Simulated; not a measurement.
# Cd4Ti4O12, PBE +U: a self-consistent calculation at fixed positions

Program: an electronic-structure code (development build), plane waves with its own PAW datasets. The cell is a known structure type with other elements put in, at an estimated volume. It was generated, and needn't be a real material.

## Input

Lengths are in Å, energies in eV and positions fractional. Keys for the starting density, mixing and convergence are left out.

```yaml
crystal:
  lattice:
    - [4.8654711, -6.43397685, -4.38066862]
    - [0.0, -2.98264226, 4.38066862]
    - [5.77257866, 0.0, 0.0]
  atoms:
    - { symbol: Cd, position: [0.142, 0.5, 0.074] }
    - { symbol: Cd, position: [0.642, 0.0, 0.074] }
    - { symbol: Cd, position: [0.358, 0.0, 0.926] }
    - { symbol: Cd, position: [0.858, 0.5, 0.926] }
    - { symbol: Ti, position: [0.358, 0.5, 0.426] }
    - { symbol: Ti, position: [0.858, 0.0, 0.426] }
    - { symbol: Ti, position: [0.142, 0.0, 0.574] }
    - { symbol: Ti, position: [0.642, 0.5, 0.574] }
    - { symbol: O, position: [0.4025, 0.6525, 0.75] }
    - { symbol: O, position: [0.9025, 0.1525, 0.75] }
    - { symbol: O, position: [0.25, 0.195, 0.75] }
    - { symbol: O, position: [0.75, 0.695, 0.75] }
    - { symbol: O, position: [0.0975, 0.6525, 0.75] }
    - { symbol: O, position: [0.5975, 0.1525, 0.75] }
    - { symbol: O, position: [0.0975, 0.8475, 0.25] }
    - { symbol: O, position: [0.5975, 0.3475, 0.25] }
    - { symbol: O, position: [0.25, 0.305, 0.25] }
    - { symbol: O, position: [0.75, 0.805, 0.25] }
    - { symbol: O, position: [0.4025, 0.8475, 0.25] }
    - { symbol: O, position: [0.9025, 0.3475, 0.25] }
kpoints:
  mp_grid: { grid: [3, 4, 4], shift: [0.0, 0.0, 0.0] }
magnetization:
  spin_polarized: true
scf:
  occupations: { method: methfessel_paxton, width: 0.0827 }
hamiltonian:
  pseudopotentials: { kind: paw }
  xc: pbe
  hubbard:
    projectors: all-electron-ortho-atomic
    sites: [{ species: Ti, l: d, u: 4.43, j: 0.95 }]
basis:
  ecutwfc: 420
```

## Result

- Free energy: -49822.3291 eV per cell, -2491.1165 eV per atom (its zero depends on the PAW datasets)
- Energy extrapolated to zero smearing: -49822.3291 eV per cell
- Valence electrons: 200
- k-points at the start of the run: 26
- Spin: collinear, with every site's spin moment under 0.01 μB

Electrons near each atom are the smooth valence density's integral over a sphere (radii in Å: Cd 1.40, Ti 1.40, O 0.95). The spheres may overlap, only waves up to 11 Å⁻¹ are summed, and the values aren't ionic charges.

| Atom | Electrons |
|---|---|
| Cd 1 | 19.24 |
| Cd 2 | 19.24 |
| Cd 3 | 19.24 |
| Cd 4 | 19.24 |
| Ti 5 | 10.91 |
| Ti 6 | 10.91 |
| Ti 7 | 10.91 |
| Ti 8 | 10.91 |
| O 9 | 5.69 |
| O 10 | 5.69 |
| O 11 | 5.69 |
| O 12 | 5.69 |
| O 13 | 5.69 |
| O 14 | 5.69 |
| O 15 | 5.69 |
| O 16 | 5.69 |
| O 17 | 5.69 |
| O 18 | 5.69 |
| O 19 | 5.69 |
| O 20 | 5.69 |

Long-wave Fourier components of the smooth valence density, as its integral over the cell times exp(-iG·r), in electrons:

| h k l | d, Å | Re | Im |
|---|---|---|---|
| 0 0 1 | 4.895 | 26.6 | 0.00 |
| 1 -1 0 | 4.381 | -18.4 | 0.00 |
| 1 1 0 | 4.381 | -18.4 | 0.00 |
| 2 0 1 | 4.381 | -18.4 | 0.00 |
| 2 0 0 | 3.892 | -26.8 | 0.00 |
| 1 -1 1 | 3.892 | -26.8 | 0.00 |
| 1 1 1 | 3.892 | -26.8 | 0.00 |
| 1 -1 -1 | 2.867 | -66.7 | 0.00 |
| 1 1 -1 | 2.867 | -66.7 | 0.00 |
| 2 0 2 | 2.867 | -66.7 | 0.00 |
| 0 2 0 | 2.650 | 51.0 | 0.00 |
| 3 -1 1 | 2.650 | 51.0 | 0.00 |
| 3 1 1 | 2.650 | 51.0 | 0.00 |
| 2 0 -1 | 2.474 | 5.47 | 0.00 |

This state isn't known to be the ground state.
